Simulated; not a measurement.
# TiSe2, a composed functional: a self-consistent calculation at fixed positions

Program: an electronic-structure code (development build), plane waves with its own PAW datasets. The cell is a slab in vacuum. It was generated, and needn't be a real material.

## Input

Lengths are in Å, energies in eV and positions fractional. Keys for the starting density, mixing and convergence are left out.

```yaml
crystal:
  lattice:
    - [6.782839, 0.0, 0.0]
    - [0.868823, 3.470386, 0.0]
    - [0.0, 0.0, 13.614667]
  atoms:
    - { symbol: Ti, position: [0.11011, 0.216946, 0.10697] }
    - { symbol: Se, position: [0.851031, 0.861178, 0.095431] }
    - { symbol: Se, position: [0.401131, 0.581127, 0.113043] }
kpoints:
  mp_grid: { grid: [3, 5, 1], shift: [0.0, 0.0, 0.0] }
magnetization:
  spin_polarized: false
scf:
  occupations: { method: fermi_dirac }
  lower_state_search: "off"
hamiltonian:
  pseudopotentials: { kind: paw }
  xc:
    exchange: { pbe: { weight: 1.0, kappa: 1.098, mu: 0.1541 } }
    correlation: pbesol
basis:
  ecutwfc: 420
```

## Result

- Free energy: -13371.3349 eV per cell, -4457.1116 eV per atom (its zero depends on the PAW datasets)
- Energy extrapolated to zero smearing: -13371.2887 eV per cell
- Valence electrons: 44
- k-points at the start of the run: 8
- Spin: not polarised

Electrons near each atom are the smooth valence density's integral over a sphere (radii in Å: Ti 1.40, Se 1.40). The spheres may overlap, only waves up to 11 Å⁻¹ are summed, and the values aren't ionic charges.

| Atom | Electrons |
|---|---|
| Ti 1 | 10.70 |
| Se 2 | 14.99 |
| Se 3 | 14.87 |

Long-wave Fourier components of the smooth valence density, as its integral over the cell times exp(-iG·r), in electrons:

| h k l | d, Å | Re | Im |
|---|---|---|---|
| 0 0 1 | 13.615 | 33.9 | -26.3 |
| 0 0 2 | 6.807 | 9.93 | -38.6 |
| 1 0 0 | 6.580 | 4.69 | -3.34 |
| 1 0 1 | 5.924 | 1.30 | -3.85 |
| 1 0 -1 | 5.924 | 7.21 | 0.16 |
| 1 0 2 | 4.731 | -0.61 | -2.29 |
| 1 0 -2 | 4.731 | 6.46 | 5.12 |
| 0 0 3 | 4.538 | -14.1 | -32.7 |
| 1 0 3 | 3.736 | -0.53 | -0.70 |
| 1 0 -3 | 3.736 | 2.18 | 8.55 |
| 0 1 0 | 3.470 | -1.11 | 7.31 |
| 1 1 0 | 3.433 | 5.42 | 5.98 |
| 0 0 4 | 3.404 | -27.2 | -15.0 |
| 0 1 1 | 3.363 | 3.83 | 7.25 |

This state isn't known to be the ground state.
